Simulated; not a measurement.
# YAsNi, revPBE: a self-consistent calculation at fixed positions

Program: an electronic-structure code (development build), plane waves with its own PAW datasets. The cell is a known structure type with other elements put in, at an estimated volume. It was generated, and needn't be a real material.

## Input

Lengths are in Å, energies in eV and positions fractional. Keys for the starting density, mixing and convergence are left out.

```yaml
crystal:
  lattice:
    - [0.0, 3.030727, 3.030727]
    - [3.030727, 0.0, 3.030727]
    - [3.030727, 3.030727, 0.0]
  atoms:
    - { symbol: "Y", position: [0.5, 0.5, 0.5] }
    - { symbol: As, position: [0.0, 0.0, 0.0] }
    - { symbol: Ni, position: [0.25, 0.25, 0.25] }
kpoints:
  mp_grid: { grid: [5, 5, 5], shift: [0.0, 0.0, 0.0] }
magnetization:
  spin_polarized: false
scf:
  occupations: { method: fermi_dirac }
  lower_state_search: "off"
hamiltonian:
  pseudopotentials: { kind: paw }
  xc: revpbe
basis:
  ecutwfc: 420
```

## Result

- Free energy: -14559.8290 eV per cell, -4853.2763 eV per atom (its zero depends on the PAW datasets)
- Energy extrapolated to zero smearing: -14559.8268 eV per cell
- Valence electrons: 44
- k-points at the start of the run: 10
- Spin: not polarised

Electrons near each atom are the smooth valence density's integral over a sphere (radii in Å: Y 1.40, As 1.40, Ni 1.38). The spheres may overlap, only waves up to 11 Å⁻¹ are summed, and the values aren't ionic charges.

| Atom | Electrons |
|---|---|
| Y 1 | 9.13 |
| As 2 | 14.22 |
| Ni 3 | 17.87 |

Long-wave Fourier components of the smooth valence density, as the integral over the cell of the density times exp(-iG·r), in electrons:

| h k l | d, Å | Re | Im |
|---|---|---|---|
| 0 1 0 | 3.500 | 4.84 | -14.6 |
| 1 0 0 | 3.500 | 4.84 | -14.6 |
| 1 1 1 | 3.500 | 4.84 | 14.6 |
| 0 0 1 | 3.500 | 4.84 | -14.6 |
| 0 1 1 | 3.031 | 1.75 | 0.00 |
| 1 0 1 | 3.031 | 1.75 | 0.00 |
| 1 1 0 | 3.031 | 1.75 | 0.00 |
| 0 1 -1 | 2.143 | 21.9 | 0.00 |
| 1 0 -1 | 2.143 | 21.9 | 0.00 |
| 1 1 2 | 2.143 | 21.9 | 0.00 |
| 1 2 1 | 2.143 | 21.9 | 0.00 |
| 1 -1 0 | 2.143 | 21.9 | 0.00 |
| 2 1 1 | 2.143 | 21.9 | 0.00 |
| 1 2 2 | 1.828 | 4.13 | -9.61 |

This state isn't known to be the ground state. Spin polarisation was switched off, and a magnetic state may lie much lower.
